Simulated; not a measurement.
# K2Tb2S4Ba2H2Si2Hg2, r2SCAN: a self-consistent calculation at fixed positions

Program: an electronic-structure code (development build), plane waves with its own PAW datasets. The cell is a stack of two films. It was generated, and needn't be a real material.

## Input

Lengths are in Å, energies in eV and positions fractional. Keys for the starting density, mixing and convergence are left out.

```yaml
crystal:
  lattice:
    - [4.266429, -0.072191, 0.03074]
    - [-2.070692, -3.702397, 0.000158]
    - [0.185892, -0.108426, 25.263946]
  atoms:
    - { symbol: K, position: [0.486834, 0.756966, 0.219421] }
    - { symbol: K, position: [0.807715, 0.425556, 0.481733] }
    - { symbol: Tb, position: [0.803255, 0.431545, 0.093048] }
    - { symbol: Tb, position: [0.158551, 0.083723, 0.351421] }
    - { symbol: S, position: [0.14577, 0.056725, 0.143988] }
    - { symbol: S, position: [0.418599, 0.708299, 0.402838] }
    - { symbol: S, position: [0.488088, 0.759678, 0.03929] }
    - { symbol: S, position: [0.811853, 0.43079, 0.301525] }
    - { symbol: Ba, position: [0.200233, 0.440202, 0.589489] }
    - { symbol: Ba, position: [0.181316, 0.468194, 0.820138] }
    - { symbol: H, position: [0.553519, 0.134538, 0.55497] }
    - { symbol: H, position: [0.526917, 0.116189, 0.788008] }
    - { symbol: Si, position: [0.872468, 0.790545, 0.691628] }
    - { symbol: Si, position: [0.872087, 0.778977, 0.923159] }
    - { symbol: Hg, position: [0.554335, 0.133906, 0.71153] }
    - { symbol: Hg, position: [0.515508, 0.112547, 0.941817] }
kpoints:
  mp_grid: { grid: [5, 5, 1], shift: [0.5, 0.5, 0.0] }
magnetization:
  spin_polarized: false
scf:
  occupations: { method: fermi_dirac, width: 0.1068 }
  lower_state_search: standard
hamiltonian:
  pseudopotentials: { kind: paw }
  xc: r2scan
basis:
  ecutwfc: 500
```

## Result

- Free energy: -67520.6602 eV per cell, -4220.0413 eV per atom (its zero depends on the PAW datasets)
- Energy extrapolated to zero smearing: -67520.4969 eV per cell
- Valence electrons: 150
- k-points at the start of the run: 13
- Spin: not polarised

Electrons near each atom are the smooth valence density's integral over a sphere (radii in Å: K 1.40, Tb 1.40, S 1.32, Ba 1.40, H 0.66, Si 1.40, Hg 1.40). The spheres may overlap, only waves up to 11 Å⁻¹ are summed, and the values aren't ionic charges.

| Atom | Electrons |
|---|---|
| K 1 | 7.87 |
| K 2 | 7.91 |
| Tb 3 | 16.70 |
| Tb 4 | 16.76 |
| S 5 | 5.41 |
| S 6 | 5.41 |
| S 7 | 5.30 |
| S 8 | 5.40 |
| Ba 9 | 7.37 |
| Ba 10 | 7.36 |
| H 11 | 0.67 |
| H 12 | 0.66 |
| Si 13 | 3.29 |
| Si 14 | 3.21 |
| Hg 15 | 18.82 |
| Hg 16 | 18.73 |

Long-wave Fourier components of the smooth valence density, as its integral over the cell times exp(-iG·r), in electrons:

| h k l | d, Å | Re | Im |
|---|---|---|---|
| 0 0 1 | 25.261 | 11.1 | -3.16 |
| 0 0 2 | 12.631 | -2.21 | 3.04 |
| 0 0 3 | 8.420 | 22.5 | -16.3 |
| 0 0 4 | 6.315 | -11.4 | 7.49 |
| 0 0 5 | 5.052 | -25.7 | 26.7 |
| 0 0 6 | 4.210 | -11.9 | -4.95 |
| 1 0 0 | 3.759 | -19.5 | 5.30 |
| 0 1 0 | 3.737 | 7.45 | -25.4 |
| 1 0 1 | 3.727 | -16.1 | -6.06 |
| 1 0 -1 | 3.708 | -10.0 | 30.5 |
| 0 1 1 | 3.701 | 13.6 | 6.58 |
| 0 1 -1 | 3.692 | -9.65 | -7.30 |
| 1 -1 0 | 3.651 | -27.3 | -19.6 |
| 1 0 2 | 3.619 | 19.7 | 8.61 |

This state isn't known to be the ground state.
